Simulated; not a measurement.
# F6KRb2Bi, a composed functional: a self-consistent calculation at fixed positions

Program: an electronic-structure code (development build), plane waves with its own PAW datasets. The cell is strained, with displaced atoms. It was generated, and needn't be a real material.

## Input

Lengths are in Å, energies in eV and positions fractional. Keys for the starting density, mixing and convergence are left out.

```yaml
crystal:
  lattice:
    - [0.000921, 4.816141, 4.685266]
    - [4.701102, -0.068441, 4.754628]
    - [4.679768, 4.864169, -0.047106]
  atoms:
    - { symbol: F, position: [0.807923, 0.23563, 0.193467] }
    - { symbol: F, position: [0.21853, 0.759284, 0.217425] }
    - { symbol: F, position: [0.173762, 0.767911, 0.812019] }
    - { symbol: F, position: [0.745503, 0.215924, 0.769836] }
    - { symbol: F, position: [0.271989, 0.239659, 0.733805] }
    - { symbol: F, position: [0.774151, 0.782829, 0.195332] }
    - { symbol: K, position: [0.499152, 0.467806, 0.533704] }
    - { symbol: Rb, position: [0.233194, 0.259813, 0.251462] }
    - { symbol: Rb, position: [0.751382, 0.755949, 0.773967] }
    - { symbol: Bi, position: [0.976031, 0.070929, 0.980249] }
kpoints:
  mp_grid: { grid: [4, 3, 3], shift: [0.5, 0.5, 0.0] }
magnetization:
  spin_polarized: false
scf:
  occupations: { method: fermi_dirac, width: 0.149 }
  lower_state_search: "off"
hamiltonian:
  pseudopotentials: { kind: paw }
  xc:
    exchange: { pbe: { weight: 1.0, kappa: 0.526, mu: 0.2549 } }
    correlation: { pbe: { weight: 1.0, beta: 0.0304 } }
basis:
  ecutwfc: 420
```

## Result

- Free energy: -25485.1252 eV per cell, -2548.5125 eV per atom (its zero depends on the PAW datasets)
- Energy extrapolated to zero smearing: -25485.1252 eV per cell
- Valence electrons: 84
- k-points at the start of the run: 18
- Spin: not polarised

Electrons near each atom are the smooth valence density's integral over a sphere (radii in Å: F 0.96, K 1.40, Rb 1.40, Bi 1.40). The spheres may overlap, only waves up to 11 Å⁻¹ are summed, and the values aren't ionic charges.

| Atom | Electrons |
|---|---|
| F 1 | 6.88 |
| F 2 | 6.64 |
| F 3 | 6.67 |
| F 4 | 6.70 |
| F 5 | 6.71 |
| F 6 | 6.65 |
| K 7 | 7.98 |
| Rb 8 | 7.41 |
| Rb 9 | 7.41 |
| Bi 10 | 13.20 |

Long-wave Fourier components of the smooth valence density, as its integral over the cell times exp(-iG·r), in electrons:

| h k l | d, Å | Re | Im |
|---|---|---|---|
| 0 1 0 | 5.565 | 8.29 | -6.21 |
| 0 0 1 | 5.532 | 14.1 | 3.34 |
| 1 1 1 | 5.462 | 5.14 | -1.29 |
| 1 0 0 | 5.460 | 11.7 | 2.00 |
| 1 0 1 | 4.873 | 18.3 | 1.60 |
| 1 1 0 | 4.742 | 17.2 | 4.06 |
| 0 1 1 | 4.690 | 19.2 | 2.05 |
| 0 1 -1 | 3.441 | 11.4 | 0.70 |
| 1 -1 0 | 3.386 | 12.3 | 2.75 |
| 1 1 2 | 3.372 | 13.3 | -3.52 |
| 2 1 1 | 3.358 | 12.1 | -1.82 |
| 1 2 1 | 3.342 | 9.93 | -1.05 |
| 1 0 -1 | 3.327 | 16.0 | 6.91 |
| 1 -1 1 | 2.945 | 2.52 | 7.31 |

This state isn't known to be the ground state.
